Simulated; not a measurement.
# La6Sb6Au4, r2SCAN: a self-consistent calculation at fixed positions

Program: an electronic-structure code (development build), plane waves with its own PAW datasets. The cell is a known structure type with other elements put in, then strained and with its atoms displaced. It was generated, and needn't be a real material.

## Input

Lengths are in Å, energies in eV and positions fractional. Keys for the starting density, mixing and convergence are left out.

```yaml
crystal:
  lattice:
    - [-0.020892, 4.204259, -0.034842]
    - [9.033894, -2.147094, -0.157197]
    - [1.672106, 0.079581, -10.624983]
  atoms:
    - { symbol: La, position: [0.683234, 0.368197, 0.842748] }
    - { symbol: La, position: [0.353746, 0.644088, 0.13063] }
    - { symbol: Sb, position: [0.107528, 0.18201, 0.717762] }
    - { symbol: Sb, position: [0.887624, 0.792538, 0.282573] }
    - { symbol: La, position: [0.442293, 0.913774, 0.837737] }
    - { symbol: La, position: [0.503896, 0.074361, 0.157886] }
    - { symbol: La, position: [0.404955, 0.773677, 0.481874] }
    - { symbol: La, position: [0.565475, 0.22484, 0.522506] }
    - { symbol: Sb, position: [0.001788, 0.974552, 0.613311] }
    - { symbol: Sb, position: [0.032322, 0.067803, 0.388085] }
    - { symbol: Au, position: [0.363703, 0.60328, 0.869199] }
    - { symbol: Au, position: [0.72867, 0.39588, 0.146867] }
    - { symbol: Sb, position: [0.063398, 0.136759, 0.941055] }
    - { symbol: Sb, position: [0.952549, 0.860572, 0.042327] }
    - { symbol: Au, position: [0.769919, 0.549834, 0.61111] }
    - { symbol: Au, position: [0.226859, 0.454244, 0.393501] }
kpoints:
  mp_grid: { grid: [5, 2, 2], shift: [0.0, 0.5, 0.5] }
magnetization:
  spin_polarized: false
scf:
  occupations: { method: cold, width: 0.2385 }
  lower_state_search: "off"
hamiltonian:
  pseudopotentials: { kind: paw }
  xc: r2scan
basis:
  ecutwfc: 500
```

## Result

- Free energy: -129238.7767 eV per cell, -8077.4235 eV per atom (its zero depends on the PAW datasets)
- Energy extrapolated to zero smearing: -129238.7791 eV per cell
- Valence electrons: 232
- k-points at the start of the run: 10
- Spin: not polarised

Electrons near each atom are the smooth valence density's integral over a sphere (radii in Å: La 1.40, Sb 1.40, Au 1.40). The spheres may overlap, only waves up to 11 Å⁻¹ are summed, and the values aren't ionic charges.

| Atom | Electrons |
|---|---|
| La 1 | 8.41 |
| La 2 | 8.43 |
| Sb 3 | 13.91 |
| Sb 4 | 13.52 |
| La 5 | 8.46 |
| La 6 | 8.36 |
| La 7 | 8.33 |
| La 8 | 8.49 |
| Sb 9 | 13.80 |
| Sb 10 | 13.55 |
| Au 11 | 17.97 |
| Au 12 | 17.87 |
| Sb 13 | 13.76 |
| Sb 14 | 13.72 |
| Au 15 | 17.92 |
| Au 16 | 17.86 |

Long-wave Fourier components of the smooth valence density, as its integral over the cell times exp(-iG·r), in electrons:

| h k l | d, Å | Re | Im |
|---|---|---|---|
| 0 0 1 | 10.589 | -2.05 | 2.15 |
| 0 1 0 | 8.886 | -1.45 | -1.15 |
| 0 1 1 | 7.481 | 11.1 | 8.00 |
| 0 1 -1 | 6.288 | -6.75 | 1.63 |
| 0 0 2 | 5.295 | 6.62 | 1.30 |
| 0 1 2 | 4.944 | 5.43 | 2.08 |
| 0 2 0 | 4.443 | 22.4 | -7.94 |
| 0 2 1 | 4.379 | 13.8 | 7.66 |
| 0 1 -2 | 4.235 | 5.74 | 3.95 |
| 1 -1 0 | 4.102 | 35.3 | -1.72 |
| 1 0 0 | 4.079 | 23.2 | -1.95 |
| 1 0 1 | 3.881 | -1.47 | -1.54 |
| 0 2 -1 | 3.863 | -40.2 | -0.59 |
| 1 -1 -1 | 3.857 | -3.59 | -6.09 |

This state isn't known to be the ground state.
